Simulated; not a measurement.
# P3Ag3Ti3, PBE: a self-consistent calculation at fixed positions

Program: an electronic-structure code (development build), plane waves with its own PAW datasets. The cell is a known structure type with other elements put in, then strained and with its atoms displaced. It was generated, and needn't be a real material.

## Input

Lengths are in Å, energies in eV and positions fractional. Keys for the starting density, mixing and convergence are left out.

```yaml
crystal:
  lattice:
    - [6.522155, 0.006144, -0.008011]
    - [-3.255756, 5.644542, 0.031239]
    - [-0.004746, 0.018632, 3.859842]
  atoms:
    - { symbol: P, position: [0.367073, 0.721241, 0.9388] }
    - { symbol: P, position: [0.674712, 0.336313, 0.069304] }
    - { symbol: Ag, position: [0.25018, 0.018297, 0.066592] }
    - { symbol: Ag, position: [0.777921, 0.784463, 0.975359] }
    - { symbol: Ag, position: [0.986304, 0.236655, 0.073642] }
    - { symbol: Ti, position: [0.653185, 0.050002, 0.534082] }
    - { symbol: Ti, position: [0.418005, 0.398334, 0.43947] }
    - { symbol: Ti, position: [0.062776, 0.658184, 0.432279] }
    - { symbol: P, position: [0.025147, 0.017844, 0.42092] }
kpoints:
  mp_grid: { grid: [3, 3, 5], shift: [0.0, 0.0, 0.0] }
magnetization:
  spin_polarized: false
scf:
  occupations: { method: tetrahedron }
  lower_state_search: "off"
hamiltonian:
  pseudopotentials: { kind: paw }
  xc: pbe
basis:
  ecutwfc: 420
```

## Result

- Free energy: -32535.9561 eV per cell, -3615.1062 eV per atom (its zero depends on the PAW datasets)
- Valence electrons: 108
- k-points at the start of the run: 23
- Spin: not polarised

Electrons near each atom are the smooth valence density's integral over a sphere (radii in Å: P 1.39, Ag 1.40, Ti 1.40). The spheres may overlap, only waves up to 11 Å⁻¹ are summed, and the values aren't ionic charges.

| Atom | Electrons |
|---|---|
| P 1 | 4.68 |
| P 2 | 4.83 |
| Ag 3 | 18.87 |
| Ag 4 | 18.46 |
| Ag 5 | 18.73 |
| Ti 6 | 10.97 |
| Ti 7 | 10.88 |
| Ti 8 | 10.93 |
| P 9 | 6.15 |

Long-wave Fourier components of the smooth valence density, as its integral over the cell times exp(-iG·r), in electrons:

| h k l | d, Å | Re | Im |
|---|---|---|---|
| 1 0 0 | 5.653 | 13.8 | 0.57 |
| 0 1 0 | 5.647 | 18.7 | -2.87 |
| 1 -1 0 | 5.644 | 11.6 | -0.45 |
| 0 0 1 | 3.860 | 19.0 | -16.7 |
| 1 1 0 | 3.263 | -6.11 | -0.78 |
| 2 -1 0 | 3.261 | -21.4 | 11.9 |
| 1 -2 0 | 3.258 | -13.9 | -7.94 |
| 0 1 1 | 3.201 | 6.28 | 0.42 |
| 1 -1 -1 | 3.196 | 19.2 | 1.78 |
| 1 0 1 | 3.192 | 4.45 | -5.56 |
| 1 0 -1 | 3.183 | 23.7 | 10.4 |
| 1 -1 1 | 3.176 | 11.0 | -0.38 |
| 0 1 -1 | 3.172 | 23.5 | 1.27 |
| 2 0 0 | 2.826 | -5.10 | 0.43 |

This state isn't known to be the ground state.
